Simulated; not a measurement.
# B2CoOsDy, PBE: a self-consistent calculation at fixed positions

Program: an electronic-structure code (development build), plane waves with its own PAW datasets. The cell is a crystal's, with a point defect. It was generated, and needn't be a real material.

## Input

Lengths are in Å, energies in eV and positions fractional. Keys for the starting density, mixing and convergence are left out.

```yaml
crystal:
  lattice:
    - [0.021276, 3.682054, -0.037966]
    - [3.602526, 0.021276, -0.006567]
    - [1.820508, 1.901428, -4.68483]
  atoms:
    - { symbol: B, position: [0.354566, 0.362003, 0.257093] }
    - { symbol: B, position: [0.603087, 0.625164, 0.751688] }
    - { symbol: Co, position: [0.750764, 0.247389, 0.500218] }
    - { symbol: Os, position: [0.249278, 0.734336, 0.493004] }
    - { symbol: Dy, position: [0.021392, 0.991567, 0.002115] }
kpoints:
  mp_grid: { grid: [5, 5, 4], shift: [0.5, 0.5, 0.0] }
magnetization:
  spin_polarized: false
scf:
  occupations: { method: fermi_dirac }
  lower_state_search: "off"
hamiltonian:
  pseudopotentials: { kind: paw }
  xc: pbe
basis:
  ecutwfc: 420
```

## Result

- Free energy: -27426.1523 eV per cell, -5485.2305 eV per atom (its zero depends on the PAW datasets)
- Energy extrapolated to zero smearing: -27425.7638 eV per cell
- Valence electrons: 59
- k-points at the start of the run: 51
- Spin: not polarised

Electrons near each atom are the smooth valence density's integral over a sphere (radii in Å: B 1.15, Co 1.39, Os 1.40, Dy 1.40). The spheres may overlap, only waves up to 11 Å⁻¹ are summed, and the values aren't ionic charges.

| Atom | Electrons |
|---|---|
| B 1 | 3.07 |
| B 2 | 2.92 |
| Co 3 | 17.37 |
| Os 4 | 15.36 |
| Dy 5 | 18.08 |

Long-wave Fourier components of the smooth valence density, as its integral over the cell times exp(-iG·r), in electrons:

| h k l | d, Å | Re | Im |
|---|---|---|---|
| 0 0 1 | 4.662 | -11.4 | -0.75 |
| 1 0 1 | 3.449 | 10.8 | -5.46 |
| 1 0 0 | 3.400 | 11.4 | 0.99 |
| 0 1 1 | 3.364 | 12.6 | 3.83 |
| 0 1 0 | 3.356 | 10.7 | -2.63 |
| 1 1 1 | 2.590 | -5.86 | -1.99 |
| 1 -1 0 | 2.560 | -6.01 | -0.91 |
| 1 0 2 | 2.400 | 12.4 | 2.61 |
| 0 1 2 | 2.357 | 10.4 | -4.06 |
| 1 0 -1 | 2.351 | 11.7 | -5.25 |
| 0 1 -1 | 2.349 | 11.7 | 4.98 |
| 0 0 2 | 2.331 | 25.8 | 0.39 |
| 1 1 2 | 2.281 | 26.8 | 0.21 |
| 1 -1 1 | 2.255 | 26.3 | -2.55 |

This state isn't known to be the ground state.
